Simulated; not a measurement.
# GaV4Se8C, a composed functional: a self-consistent calculation at fixed positions

Program: an electronic-structure code (development build), plane waves with its own PAW datasets. The cell is a crystal's, with a point defect. It was generated, and needn't be a real material.

## Input

Lengths are in Å, energies in eV and positions fractional. Keys for the starting density, mixing and convergence are left out.

```yaml
crystal:
  lattice:
    - [-0.069052, 4.948728, 4.870176]
    - [4.96108, -0.084298, 4.885423]
    - [5.028221, 5.031116, -0.15144]
  atoms:
    - { symbol: Ga, position: [0.002564, 0.994999, 0.01122] }
    - { symbol: V, position: [0.602099, 0.609219, 0.606631] }
    - { symbol: V, position: [0.186534, 0.602003, 0.609204] }
    - { symbol: V, position: [0.611857, 0.596034, 0.187711] }
    - { symbol: V, position: [0.601057, 0.193374, 0.60086] }
    - { symbol: Se, position: [0.368949, 0.371467, 0.362298] }
    - { symbol: Se, position: [0.894348, 0.373882, 0.371592] }
    - { symbol: Se, position: [0.368691, 0.360922, 0.896787] }
    - { symbol: Se, position: [0.367279, 0.896212, 0.373747] }
    - { symbol: Se, position: [0.865287, 0.857231, 0.870735] }
    - { symbol: Se, position: [0.420986, 0.863336, 0.85399] }
    - { symbol: Se, position: [0.869446, 0.861377, 0.416348] }
    - { symbol: Se, position: [0.870001, 0.405223, 0.859949] }
    - { symbol: C, position: [0.180878, 0.143262, 0.065944] }
kpoints:
  mp_grid: { grid: [3, 3, 3], shift: [0.0, 0.5, 0.0] }
magnetization:
  spin_polarized: false
scf:
  occupations: { method: fermi_dirac, width: 0.0526 }
  lower_state_search: "off"
hamiltonian:
  pseudopotentials: { kind: paw }
  xc: { exchange: r2scan, correlation: pbe }
total_charge: 2
basis:
  ecutwfc: 500
```

## Result

- Free energy: -59556.7937 eV per cell, -4254.0567 eV per atom (its zero depends on the PAW datasets)
- Energy extrapolated to zero smearing: -59556.7489 eV per cell
- Valence electrons: 195
- k-points at the start of the run: 14
- Spin: not polarised

Electrons near each atom are the smooth valence density's integral over a sphere (radii in Å: Ga 1.40, V 1.40, Se 1.40, C 1.06). The spheres may overlap, only waves up to 11 Å⁻¹ are summed, and the values aren't ionic charges.

| Atom | Electrons |
|---|---|
| Ga 1 | 12.27 |
| V 2 | 12.27 |
| V 3 | 12.28 |
| V 4 | 12.23 |
| V 5 | 12.28 |
| Se 6 | 15.19 |
| Se 7 | 15.19 |
| Se 8 | 15.34 |
| Se 9 | 15.14 |
| Se 10 | 15.12 |
| Se 11 | 15.13 |
| Se 12 | 15.12 |
| Se 13 | 15.12 |
| C 14 | 3.26 |

Long-wave Fourier components of the smooth valence density, as its integral over the cell times exp(-iG·r), in electrons:

| h k l | d, Å | Re | Im |
|---|---|---|---|
| 0 0 1 | 5.895 | -10.5 | 11.0 |
| 0 1 0 | 5.790 | -11.6 | 9.55 |
| 1 0 0 | 5.766 | -10.6 | 9.12 |
| 1 1 1 | 5.660 | -14.8 | -14.6 |
| 1 0 1 | 5.030 | 10.3 | -3.80 |
| 0 1 1 | 5.028 | 9.53 | -3.61 |
| 1 1 0 | 4.950 | 6.34 | -2.44 |
| 0 1 -1 | 3.588 | 16.6 | -2.12 |
| 1 0 -1 | 3.576 | 15.7 | -0.15 |
| 1 -1 0 | 3.558 | 16.2 | -2.58 |
| 1 1 2 | 3.554 | 11.0 | -1.37 |
| 1 2 1 | 3.480 | 10.7 | 0.62 |
| 2 1 1 | 3.471 | 11.2 | 0.45 |
| 1 0 2 | 3.064 | 18.0 | 9.12 |

This state isn't known to be the ground state.
